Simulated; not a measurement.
# BrNC7H4, a composed functional: a self-consistent calculation at fixed positions

Program: an electronic-structure code (development build), plane waves with its own PAW datasets. The cell is strained, with displaced atoms. It was generated, and needn't be a real material.

## Input

Lengths are in Å, energies in eV and positions fractional. Keys for the starting density, mixing and convergence are left out.

```yaml
crystal:
  lattice:
    - [4.759435, 4.293151, -0.228484]
    - [4.716445, -4.245515, -0.04562]
    - [0.204057, 0.087274, -3.913126]
  atoms:
    - { symbol: Br, position: [0.103515, 0.102141, 0.591399] }
    - { symbol: "N", position: [0.42159, 0.422859, 0.774188] }
    - { symbol: C, position: [0.677101, 0.682463, 0.054559] }
    - { symbol: C, position: [0.589589, 0.869679, 0.151338] }
    - { symbol: C, position: [0.869086, 0.585984, 0.144533] }
    - { symbol: H, position: [0.450496, 0.927897, 0.062687] }
    - { symbol: H, position: [0.929549, 0.455718, 0.072526] }
    - { symbol: C, position: [0.72391, 0.999295, 0.320071] }
    - { symbol: C, position: [0.007334, 0.727606, 0.278396] }
    - { symbol: H, position: [0.663167, 0.16858, 0.35045] }
    - { symbol: H, position: [0.157197, 0.657157, 0.338339] }
    - { symbol: C, position: [0.931643, 0.916431, 0.364527] }
    - { symbol: C, position: [0.533027, 0.53145, 0.891751] }
kpoints:
  mp_grid: { grid: [3, 3, 5], shift: [0.5, 0.0, 0.0] }
magnetization:
  spin_polarized: false
scf:
  occupations: { method: fermi_dirac }
  lower_state_search: "off"
hamiltonian:
  pseudopotentials: { kind: paw }
  xc: { exchange: r2scan, correlation: pbe }
basis:
  ecutwfc: 500
```

## Result

- Free energy: -5000.2510 eV per cell, -384.6347 eV per atom (its zero depends on the PAW datasets)
- Energy extrapolated to zero smearing: -5000.2510 eV per cell
- Valence electrons: 44
- k-points at the start of the run: 23
- Spin: not polarised

Electrons near each atom are the smooth valence density's integral over a sphere (radii in Å: Br 1.40, N 1.02, C 1.06, H 0.66). The spheres may overlap, only waves up to 11 Å⁻¹ are summed, and the values aren't ionic charges.

| Atom | Electrons |
|---|---|
| Br 1 | 6.17 |
| N 2 | 5.24 |
| C 3 | 4.79 |
| C 4 | 4.83 |
| C 5 | 4.78 |
| H 6 | 0.97 |
| H 7 | 1.13 |
| C 8 | 4.54 |
| C 9 | 4.83 |
| H 10 | 0.84 |
| H 11 | 0.91 |
| C 12 | 4.66 |
| C 13 | 4.68 |

Long-wave Fourier components of the smooth valence density, as its integral over the cell times exp(-iG·r), in electrons:

| h k l | d, Å | Re | Im |
|---|---|---|---|
| 1 0 0 | 6.355 | 1.11 | 7.51 |
| 0 1 0 | 6.310 | 1.01 | 7.97 |
| 1 1 0 | 4.724 | -1.15 | 2.84 |
| 1 -1 0 | 4.266 | 12.2 | -0.25 |
| 0 0 1 | 3.903 | 2.33 | -7.05 |
| 1 0 1 | 3.462 | 1.24 | -2.09 |
| 0 1 1 | 3.352 | 0.95 | -1.26 |
| 0 1 -1 | 3.287 | -17.4 | 10.7 |
| 1 0 -1 | 3.205 | -15.8 | 10.3 |
| 2 0 0 | 3.178 | 6.46 | -2.13 |
| 0 2 0 | 3.155 | 6.05 | -1.38 |
| 1 1 1 | 3.136 | -0.64 | 3.21 |
| 2 1 0 | 2.962 | -1.58 | -4.20 |
| 1 2 0 | 2.948 | -2.12 | -4.16 |

This state isn't known to be the ground state.
